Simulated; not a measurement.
# Mn2F6K2, r2SCAN: a self-consistent calculation at fixed positions

Program: an electronic-structure code (development build), plane waves with its own PAW datasets. The cell is a known structure type with other elements put in, at an estimated volume. It was generated, and needn't be a real material.

## Input

Lengths are in Å, energies in eV and positions fractional. Keys for the starting density, mixing and convergence are left out.

```yaml
crystal:
  lattice:
    - [0.0, 4.23959362, 4.23959362]
    - [4.23959362, 0.0, 4.23959362]
    - [4.23959362, 4.23959362, 0.0]
  atoms:
    - { symbol: Mn, position: [0.0, 0.0, 0.0], spin: 5.0 }
    - { symbol: Mn, position: [0.5, 0.5, 0.5], spin: -5.0 }
    - { symbol: F, position: [0.75, 0.25, 0.25] }
    - { symbol: F, position: [0.25, 0.75, 0.75] }
    - { symbol: F, position: [0.25, 0.75, 0.25] }
    - { symbol: F, position: [0.75, 0.25, 0.75] }
    - { symbol: F, position: [0.25, 0.25, 0.75] }
    - { symbol: F, position: [0.75, 0.75, 0.25] }
    - { symbol: K, position: [0.25, 0.25, 0.25] }
    - { symbol: K, position: [0.75, 0.75, 0.75] }
kpoints:
  mp_grid: { grid: [4, 4, 4], shift: [0.0, 0.0, 0.0] }
magnetization:
  spin_polarized: true
scf:
  occupations: { method: fermi_dirac, width: 0.0553 }
hamiltonian:
  pseudopotentials: { kind: paw }
  xc: r2scan
basis:
  ecutwfc: 500
```

## Result

- Free energy: -15764.0237 eV per cell, -1576.4024 eV per atom (its zero depends on the PAW datasets)
- Energy extrapolated to zero smearing: -15764.0237 eV per cell
- Valence electrons: 90
- k-points at the start of the run: 8
- Spin: collinear
- Total spin moment of the cell: about 0.0 μB

Electrons near each atom are the smooth valence density's integral over a sphere (radii in Å: Mn 1.40, F 0.96, K 1.40). The spheres may overlap, only waves up to 11 Å⁻¹ are summed, and the values aren't ionic charges. The spin moments are the program's own, from other spheres that don't overlap.

| Atom | Electrons | Spin moment, μB |
|---|---|---|
| Mn 1 | 14.10 | 4.23 |
| Mn 2 | 14.10 | -4.23 |
| F 3 | 6.74 | 0.00 |
| F 4 | 6.74 | 0.00 |
| F 5 | 6.74 | 0.00 |
| F 6 | 6.74 | 0.00 |
| F 7 | 6.74 | 0.00 |
| F 8 | 6.74 | 0.00 |
| K 9 | 7.80 | 0.00 |
| K 10 | 7.80 | 0.00 |

Long-wave Fourier components of the smooth valence density, as its integral over the cell times exp(-iG·r), in electrons:

| h k l | d, Å | Re | Im |
|---|---|---|---|
| 0 1 1 | 4.240 | 23.8 | 0.00 |
| 1 0 1 | 4.240 | 23.8 | 0.00 |
| 1 1 0 | 4.240 | 23.8 | 0.00 |
| 0 1 -1 | 2.998 | 19.6 | 0.00 |
| 1 0 -1 | 2.998 | 19.6 | 0.00 |
| 1 1 2 | 2.998 | 19.6 | 0.00 |
| 1 2 1 | 2.998 | 19.6 | 0.00 |
| 1 -1 0 | 2.998 | 19.6 | 0.00 |
| 2 1 1 | 2.998 | 19.6 | 0.00 |
| 0 0 2 | 2.448 | -19.0 | 0.00 |
| 0 2 0 | 2.448 | -19.0 | 0.00 |
| 2 0 0 | 2.448 | -19.0 | 0.00 |
| 2 2 2 | 2.448 | -19.0 | 0.00 |
| 0 2 2 | 2.120 | 48.3 | 0.00 |

This state isn't known to be the ground state.
